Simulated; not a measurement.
# Sr4Sn2, PBE: a self-consistent calculation at fixed positions

Program: an electronic-structure code (development build), plane waves with its own PAW datasets. The cell is a known structure type with other elements put in, at an estimated volume. It was generated, and needn't be a real material.

## Input

Lengths are in Å, energies in eV and positions fractional. Keys for the starting density, mixing and convergence are left out.

```yaml
crystal:
  lattice:
    - [0.0, 4.962501, 0.0]
    - [4.962501, 0.0, 0.0]
    - [2.481251, 2.481251, -8.63378]
  atoms:
    - { symbol: Sr, position: [0.5, 0.0, 0.0] }
    - { symbol: Sr, position: [0.0, 0.5, 0.0] }
    - { symbol: Sr, position: [0.32825, 0.32825, 0.3435] }
    - { symbol: Sr, position: [0.67175, 0.67175, 0.6565] }
    - { symbol: Sn, position: [0.13666, 0.13666, 0.72668] }
    - { symbol: Sn, position: [0.86334, 0.86334, 0.27332] }
kpoints:
  mp_grid: { grid: [4, 4, 2], shift: [0.5, 0.5, 0.5] }
magnetization:
  spin_polarized: false
scf:
  occupations: { method: cold, width: 0.1573 }
  lower_state_search: "off"
hamiltonian:
  pseudopotentials: { kind: paw }
  xc: pbe
basis:
  ecutwfc: 420
```

## Result

- Free energy: -26227.6367 eV per cell, -4371.2728 eV per atom (its zero depends on the PAW datasets)
- Energy extrapolated to zero smearing: -26227.6387 eV per cell
- Valence electrons: 68
- k-points at the start of the run: 10
- Spin: not polarised

Electrons near each atom are the smooth valence density's integral over a sphere (radii in Å: Sr 1.40, Sn 1.40). The spheres may overlap, only waves up to 11 Å⁻¹ are summed, and the values aren't ionic charges.

| Atom | Electrons |
|---|---|
| Sr 1 | 8.11 |
| Sr 2 | 8.11 |
| Sr 3 | 8.01 |
| Sr 4 | 8.01 |
| Sn 5 | 12.31 |
| Sn 6 | 12.31 |

Long-wave Fourier components of the smooth valence density, as the integral over the cell of the density times exp(-iG·r), in electrons:

| h k l | d, Å | Re | Im |
|---|---|---|---|
| 0 0 1 | 8.634 | 4.08 | 0.00 |
| 0 1 1 | 4.769 | 8.10 | 0.00 |
| 1 0 1 | 4.769 | 8.10 | 0.00 |
| 0 1 0 | 4.769 | 8.10 | 0.00 |
| 1 0 0 | 4.769 | 8.10 | 0.00 |
| 0 0 2 | 4.317 | -12.4 | 0.00 |
| 0 1 2 | 3.759 | -4.90 | 0.00 |
| 0 1 -1 | 3.759 | -4.90 | 0.00 |
| 1 0 2 | 3.759 | -4.90 | 0.00 |
| 1 0 -1 | 3.759 | -4.90 | 0.00 |
| 1 1 1 | 3.509 | 18.5 | 0.00 |
| 1 -1 0 | 3.509 | 18.5 | 0.00 |
| 1 1 2 | 3.251 | -18.2 | 0.00 |
| 1 1 0 | 3.251 | -18.2 | 0.00 |

This state isn't known to be the ground state.
